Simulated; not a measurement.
# Bi4Nd2Ru2, a composed functional: a self-consistent calculation at fixed positions

Program: an electronic-structure code (development build), plane waves with its own PAW datasets. The cell is a known structure type with other elements put in, then strained and with its atoms displaced. It was generated, and needn't be a real material.

## Input

Lengths are in Å, energies in eV and positions fractional. Keys for the starting density, mixing and convergence are left out.

```yaml
crystal:
  lattice:
    - [5.148019, 0.092959, 0.009552]
    - [0.084273, 4.677912, -0.001586]
    - [-1.997153, -0.039533, 9.357098]
  atoms:
    - { symbol: Bi, position: [0.070985, 0.242946, 0.082745] }
    - { symbol: Bi, position: [0.970919, 0.731311, 0.907257] }
    - { symbol: Bi, position: [0.661783, 0.252348, 0.478052] }
    - { symbol: Bi, position: [0.337947, 0.702979, 0.489076] }
    - { symbol: Nd, position: [0.430665, 0.287942, 0.804282] }
    - { symbol: Nd, position: [0.572944, 0.75802, 0.211496] }
    - { symbol: Ru, position: [0.079043, 0.2481, 0.403878] }
    - { symbol: Ru, position: [0.897068, 0.798593, 0.595975] }
kpoints:
  mp_grid: { grid: [4, 4, 2], shift: [0.0, 0.5, 0.0] }
magnetization:
  spin_polarized: false
scf:
  occupations: { method: gaussian, width: 0.0862 }
  lower_state_search: "off"
hamiltonian:
  pseudopotentials: { kind: paw }
  xc:
    exchange: { pbe: { weight: 1.0, kappa: 1.085, mu: 0.1804 } }
    correlation: { pbe: { weight: 1.0, beta: 0.051 } }
basis:
  ecutwfc: 420
```

## Result

- Free energy: -75697.0581 eV per cell, -9462.1323 eV per atom (its zero depends on the PAW datasets)
- Energy extrapolated to zero smearing: -75696.9302 eV per cell
- Valence electrons: 120
- k-points at the start of the run: 16
- Spin: not polarised

Electrons near each atom are the smooth valence density's integral over a sphere (radii in Å: Bi 1.40, Nd 1.40, Ru 1.40). The spheres may overlap, only waves up to 11 Å⁻¹ are summed, and the values aren't ionic charges.

| Atom | Electrons |
|---|---|
| Bi 1 | 12.95 |
| Bi 2 | 12.97 |
| Bi 3 | 13.28 |
| Bi 4 | 13.16 |
| Nd 5 | 11.44 |
| Nd 6 | 11.48 |
| Ru 7 | 15.23 |
| Ru 8 | 15.05 |

Long-wave Fourier components of the smooth valence density, as its integral over the cell times exp(-iG·r), in electrons:

| h k l | d, Å | Re | Im |
|---|---|---|---|
| 0 0 1 | 9.361 | -21.6 | -2.49 |
| 1 0 0 | 5.034 | 13.7 | -1.04 |
| 1 0 -1 | 4.874 | 9.67 | -6.09 |
| 0 0 2 | 4.680 | 24.9 | 6.87 |
| 0 1 0 | 4.676 | -2.02 | -0.87 |
| 0 1 -1 | 4.184 | 7.03 | 0.77 |
| 0 1 1 | 4.182 | -9.47 | -1.49 |
| 1 0 1 | 4.095 | 3.29 | -2.14 |
| 1 0 -2 | 3.848 | 8.60 | -0.43 |
| 1 1 0 | 3.488 | -3.63 | 4.08 |
| 1 1 -1 | 3.434 | 17.3 | -3.52 |
| 1 -1 0 | 3.368 | 12.9 | 5.09 |
| 1 -1 -1 | 3.318 | -21.0 | -8.56 |
| 0 1 -2 | 3.309 | -13.3 | 3.58 |

This state isn't known to be the ground state.
